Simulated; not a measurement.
# SrHg, PBE: a self-consistent calculation at fixed positions

Program: an electronic-structure code (development build), plane waves with its own PAW datasets. The cell is a known structure type with other elements put in, then strained and with its atoms displaced. It was generated, and needn't be a real material.

## Input

Lengths are in Å, energies in eV and positions fractional. Keys for the starting density, mixing and convergence are left out.

```yaml
crystal:
  lattice:
    - [4.042045, 0.02032, -0.013727]
    - [0.02032, 3.936915, -0.010271]
    - [-0.013727, -0.010271, 4.050368]
  atoms:
    - { symbol: Sr, position: [0.028288, 0.969215, 0.98544] }
    - { symbol: Hg, position: [0.530624, 0.526639, 0.473497] }
kpoints:
  mp_grid: { grid: [5, 5, 5], shift: [0.5, 0.5, 0.0] }
magnetization:
  spin_polarized: false
scf:
  occupations: { method: cold, width: 0.0121 }
  lower_state_search: "off"
hamiltonian:
  pseudopotentials: { kind: paw }
  xc: pbe
basis:
  ecutwfc: 420
```

## Result

- Free energy: -17358.7069 eV per cell, -8679.3534 eV per atom (its zero depends on the PAW datasets)
- Energy extrapolated to zero smearing: -17358.7068 eV per cell
- Valence electrons: 30
- k-points at the start of the run: 63
- Spin: not polarised

Electrons near each atom are the smooth valence density's integral over a sphere (radii in Å: Sr 1.40, Hg 1.40). The spheres may overlap, only waves up to 11 Å⁻¹ are summed, and the values aren't ionic charges.

| Atom | Electrons |
|---|---|
| Sr 1 | 8.02 |
| Hg 2 | 18.57 |

Long-wave Fourier components of the smooth valence density, as its integral over the cell times exp(-iG·r), in electrons:

| h k l | d, Å | Re | Im |
|---|---|---|---|
| 0 0 1 | 4.050 | -8.94 | -1.97 |
| 1 0 0 | 4.042 | -8.97 | 1.84 |
| 0 1 0 | 3.937 | -8.96 | 3.68 |
| 1 0 -1 | 2.871 | 15.4 | -5.37 |
| 1 0 1 | 2.851 | 16.2 | -0.68 |
| 1 1 0 | 2.834 | 15.4 | -4.12 |
| 0 1 -1 | 2.830 | 15.4 | -3.45 |
| 0 1 1 | 2.816 | 15.9 | 1.18 |
| 1 -1 0 | 2.806 | 15.7 | -1.82 |
| 1 1 -1 | 2.332 | -5.01 | 4.56 |
| 1 1 1 | 2.313 | -6.09 | 2.17 |
| 1 -1 -1 | 2.308 | -6.39 | 0.36 |
| 1 -1 1 | 2.305 | -6.25 | -2.22 |
| 0 0 2 | 2.025 | 9.82 | 3.02 |

This state isn't known to be the ground state.
